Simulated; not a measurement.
# VF2IRb, HSE06: a self-consistent calculation at fixed positions

Program: an electronic-structure code (development build), plane waves with its own PAW datasets. The cell is a crystal's, with a point defect. It was generated, and needn't be a real material.

## Input

Lengths are in Å, energies in eV and positions fractional. Keys for the starting density, mixing and convergence are left out.

```yaml
crystal:
  lattice:
    - [4.77133, -0.017408, -0.059056]
    - [-0.017408, 4.804351, 0.036885]
    - [-0.059056, 0.036885, 4.71352]
  atoms:
    - { symbol: V, position: [0.514865, 0.471887, 0.526013], spin: 2.0 }
    - { symbol: F, position: [0.474147, 0.50819, 0.004663] }
    - { symbol: I, position: [0.97938, 0.499379, 0.495463] }
    - { symbol: F, position: [0.527121, 0.992842, 0.496238] }
    - { symbol: Rb, position: [0.042343, 0.021362, 0.006481] }
kpoints:
  mp_grid: { grid: [2, 2, 2], shift: [0, 0, 0] }
magnetization:
  spin_polarized: true
scf:
  occupations: { method: methfessel_paxton, width: 0.0116 }
hamiltonian:
  pseudopotentials: { kind: paw }
  xc: hse06
basis:
  ecutwfc: 420
```

## Result

The hybrid ran on the mesh above. Its free energy and density were then corrected to a 4×4×4 mesh, by adding the change that a PBE run showed between the two meshes.

- Free energy: -15317.8422 eV per cell, -3063.5684 eV per atom (its zero depends on the PAW datasets)
- Valence electrons: 53
- k-points at the start of the run: 8
- Spin: collinear
- Total spin moment of the cell: about 3.0 μB

Electrons near each atom are the smooth valence density's integral over a sphere (radii in Å: V 1.40, F 0.96, I 1.40, Rb 1.40). The spheres may overlap, only waves up to 11 Å⁻¹ are summed, and the values aren't ionic charges. The spin moments are the program's own, from other spheres that don't overlap.

| Atom | Electrons | Spin moment, μB |
|---|---|---|
| V 1 | 12.11 | 2.31 |
| F 2 | 6.69 | 0.01 |
| I 3 | 15.52 | 0.02 |
| F 4 | 6.69 | 0.01 |
| Rb 5 | 7.49 | 0.01 |

Long-wave Fourier components of the smooth valence density, as its integral over the cell times exp(-iG·r), in electrons:

| h k l | d, Å | Re | Im |
|---|---|---|---|
| 0 1 0 | 4.804 | -17.7 | -2.11 |
| 1 0 0 | 4.770 | -3.63 | 1.14 |
| 0 0 1 | 4.712 | -17.6 | 0.71 |
| 1 -1 0 | 3.397 | 2.25 | -1.97 |
| 1 0 -1 | 3.395 | 2.45 | -3.86 |
| 0 1 1 | 3.390 | 13.2 | -0.27 |
| 1 1 0 | 3.373 | 2.22 | -1.25 |
| 0 1 -1 | 3.338 | 12.5 | 2.31 |
| 1 0 1 | 3.311 | 2.11 | -7.08 |
| 1 -1 -1 | 2.793 | 15.7 | 1.49 |
| 1 1 -1 | 2.752 | 15.6 | -2.29 |
| 1 1 1 | 2.734 | 15.2 | 0.51 |
| 1 -1 1 | 2.719 | 16.0 | 4.12 |
| 0 2 0 | 2.402 | 27.1 | 1.72 |

This state isn't known to be the ground state. A hybrid can settle in a wrong state on a partly filled d or f shell, so these values are doubtful.
